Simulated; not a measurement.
# HoSi2Ru3, PBEsol: a self-consistent calculation at fixed positions

Program: an electronic-structure code (development build), plane waves with its own PAW datasets. The cell is a known structure type with other elements put in, at an estimated volume. It was generated, and needn't be a real material.

## Input

Lengths are in Å, energies in eV and positions fractional. Keys for the starting density, mixing and convergence are left out.

```yaml
crystal:
  lattice:
    - [2.909502, 5.039399, 0.0]
    - [-2.909502, 5.039399, 0.0]
    - [0.0, 0.0, 3.211843]
  atoms:
    - { symbol: Ho, position: [0.0, 0.0, 0.0] }
    - { symbol: Si, position: [0.3333, 0.3334, 0.0] }
    - { symbol: Si, position: [0.6666, 0.6667, 0.0] }
    - { symbol: Ru, position: [0.5, 0.5, 0.5] }
    - { symbol: Ru, position: [0.5, 0.0, 0.5] }
    - { symbol: Ru, position: [0.0, 0.5, 0.5] }
kpoints:
  mp_grid: { grid: [4, 4, 6], shift: [0.0, 0.0, 0.5] }
magnetization:
  spin_polarized: false
scf:
  occupations: { method: fermi_dirac }
  lower_state_search: "off"
hamiltonian:
  pseudopotentials: { kind: paw }
  xc: pbesol
basis:
  ecutwfc: 420
```

## Result

- Free energy: -29901.5801 eV per cell, -4983.5967 eV per atom (its zero depends on the PAW datasets)
- Energy extrapolated to zero smearing: -29901.1952 eV per cell
- Valence electrons: 77
- k-points at the start of the run: 21
- Spin: not polarised

Electrons near each atom are the smooth valence density's integral over a sphere (radii in Å: Ho 1.40, Si 1.40, Ru 1.40). The spheres may overlap, only waves up to 11 Å⁻¹ are summed, and the values aren't ionic charges.

| Atom | Electrons |
|---|---|
| Ho 1 | 18.88 |
| Si 2 | 4.46 |
| Si 3 | 4.46 |
| Ru 4 | 15.56 |
| Ru 5 | 15.56 |
| Ru 6 | 15.56 |

Long-wave Fourier components of the smooth valence density, as the integral over the cell of the density times exp(-iG·r), in electrons:

| h k l | d, Å | Re | Im |
|---|---|---|---|
| 1 0 0 | 5.039 | 1.69 | 0.00 |
| 0 1 0 | 5.039 | 1.69 | 0.00 |
| 1 1 0 | 5.039 | 1.69 | 0.00 |
| 0 0 1 | 3.212 | -14.0 | 0.00 |
| 1 -1 0 | 2.909 | 5.68 | 0.00 |
| 2 1 0 | 2.909 | 5.68 | 0.00 |
| 1 2 0 | 2.909 | 5.68 | 0.00 |
| 0 1 1 | 2.708 | 20.5 | 0.00 |
| 0 1 -1 | 2.708 | 20.5 | 0.00 |
| 1 0 1 | 2.708 | 20.5 | 0.00 |
| 1 0 -1 | 2.708 | 20.5 | 0.00 |
| 1 1 1 | 2.708 | 20.5 | 0.00 |
| 1 1 -1 | 2.708 | 20.5 | 0.00 |
| 2 0 0 | 2.520 | 35.3 | 0.00 |

This state isn't known to be the ground state. Spin polarisation was switched off, and a magnetic state may lie much lower.
